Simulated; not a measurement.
# Nb, LC-ωPBE: a self-consistent calculation at fixed positions

Program: an electronic-structure code (development build), plane waves with its own PAW datasets. The system is an isolated atom, molecule or cluster in a periodic box.

## Input

Lengths are in Å, energies in eV and positions fractional. Keys for the starting density, mixing and convergence are left out.

```yaml
crystal:
  lattice:
    - [10.107878, 0.0, 0.0]
    - [0.0, 10.257273, 0.0]
    - [0.0, 0.0, 10.222208]
  atoms:
    - { symbol: Nb, position: [0.5, 0.5, 0.5], spin: 5.0 }
kpoints:
  mp_grid: { grid: [1, 1, 1], shift: [0, 0, 0] }
magnetization:
  spin_polarized: true
scf:
  occupations: { method: fermi_dirac }
hamiltonian:
  pseudopotentials: { kind: paw }
  xc: lc_wpbe
basis:
  ecutwfc: 420
```

## Result

- Free energy: -4544.4865 eV per cell, -4544.4865 eV per atom (its zero depends on the PAW datasets)
- Energy extrapolated to zero smearing: -4544.4865 eV per cell
- Valence electrons: 13
- k-points at the start of the run: 1
- Spin: collinear
- Total spin moment of the cell: about 5.0 μB

Electrons near each atom are the smooth valence density's integral over a sphere (radii in Å: Nb 1.40). The spheres may overlap, only waves up to 11 Å⁻¹ are summed, and the values aren't ionic charges. The spin moments are the program's own, from other spheres that don't overlap.

| Atom | Electrons | Spin moment, μB |
|---|---|---|
| Nb 1 | 11.15 | 4.99 |

Long-wave Fourier components of the smooth valence density, as its integral over the cell times exp(-iG·r), in electrons:

| h k l | d, Å | Re | Im |
|---|---|---|---|
| 0 1 0 | 10.257 | -12.1 | 0.00 |
| 0 0 1 | 10.222 | -12.1 | 0.00 |
| 1 0 0 | 10.108 | -12.1 | 0.00 |
| 0 1 1 | 7.241 | 11.4 | 0.00 |
| 0 1 -1 | 7.241 | 11.3 | 0.00 |
| 1 1 0 | 7.200 | 11.3 | 0.00 |
| 1 -1 0 | 7.200 | 11.4 | 0.00 |
| 1 0 1 | 7.187 | 11.3 | 0.00 |
| 1 0 -1 | 7.187 | 11.4 | 0.00 |
| 1 1 1 | 5.886 | -10.7 | 0.00 |
| 1 1 -1 | 5.886 | -10.7 | 0.00 |
| 1 -1 1 | 5.886 | -10.7 | 0.00 |
| 1 -1 -1 | 5.886 | -10.8 | 0.00 |
| 0 2 0 | 5.129 | 10.2 | 0.00 |

This state isn't known to be the ground state.
